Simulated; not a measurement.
# Si4Mn4Nd2, PBE: a self-consistent calculation at fixed positions

Program: an electronic-structure code (development build), plane waves with its own PAW datasets. The cell is a slab in vacuum. It was generated, and needn't be a real material.

## Input

Lengths are in Å, energies in eV and positions fractional. Keys for the starting density, mixing and convergence are left out.

```yaml
crystal:
  lattice:
    - [3.858056, 0.0, 0.0]
    - [-0.131043, -3.997643, 0.0]
    - [0.0, 0.0, 17.836498]
  atoms:
    - { symbol: Si, position: [0.310312, 0.64489, 0.17877] }
    - { symbol: Si, position: [0.82126, 0.082471, 0.481823] }
    - { symbol: Si, position: [0.303616, 0.69939, 0.038729] }
    - { symbol: Si, position: [0.836638, 0.127317, 0.330108] }
    - { symbol: Mn, position: [0.341331, 0.124186, 0.259739] }
    - { symbol: Mn, position: [0.81455, 0.591092, 0.554395] }
    - { symbol: Mn, position: [0.811274, 0.629887, 0.2588] }
    - { symbol: Mn, position: [0.316387, 0.106376, 0.560182] }
    - { symbol: Nd, position: [0.815107, 0.170225, 0.110184] }
    - { symbol: Nd, position: [0.301101, 0.603357, 0.408802] }
kpoints:
  mp_grid: { grid: [5, 5, 1], shift: [0.5, 0.5, 0.0] }
magnetization:
  spin_polarized: false
scf:
  occupations: { method: fermi_dirac }
  lower_state_search: "off"
hamiltonian:
  pseudopotentials: { kind: paw }
  xc: pbe
basis:
  ecutwfc: 420
```

## Result

- Free energy: -32796.5135 eV per cell, -3279.6514 eV per atom (its zero depends on the PAW datasets)
- Energy extrapolated to zero smearing: -32795.7829 eV per cell
- Valence electrons: 104
- k-points at the start of the run: 13
- Spin: not polarised

Electrons near each atom are the smooth valence density's integral over a sphere (radii in Å: Si 1.40, Mn 1.40, Nd 1.40). The spheres may overlap, only waves up to 11 Å⁻¹ are summed, and the values aren't ionic charges.

| Atom | Electrons |
|---|---|
| Si 1 | 3.69 |
| Si 2 | 3.68 |
| Si 3 | 3.07 |
| Si 4 | 3.79 |
| Mn 5 | 14.81 |
| Mn 6 | 14.36 |
| Mn 7 | 14.78 |
| Mn 8 | 14.33 |
| Nd 9 | 11.56 |
| Nd 10 | 11.56 |

Long-wave Fourier components of the smooth valence density, as its integral over the cell times exp(-iG·r), in electrons:

| h k l | d, Å | Re | Im |
|---|---|---|---|
| 0 0 1 | 17.837 | -30.7 | -43.5 |
| 0 0 2 | 8.918 | 3.00 | -17.0 |
| 0 0 3 | 5.946 | -12.4 | 27.4 |
| 0 0 4 | 4.459 | 14.5 | -27.6 |
| 0 1 0 | 3.998 | -1.92 | -1.96 |
| 0 1 1 | 3.901 | 5.64 | -4.67 |
| 0 1 -1 | 3.901 | 6.92 | -6.09 |
| 1 0 0 | 3.856 | -0.93 | 0.57 |
| 1 0 1 | 3.769 | 4.40 | 8.55 |
| 1 0 -1 | 3.769 | 1.32 | 6.74 |
| 0 1 2 | 3.648 | -11.5 | -6.79 |
| 0 1 -2 | 3.648 | 7.09 | 7.73 |
| 0 0 5 | 3.567 | -2.29 | 0.64 |
| 1 0 2 | 3.539 | 11.7 | -5.67 |

This state isn't known to be the ground state.
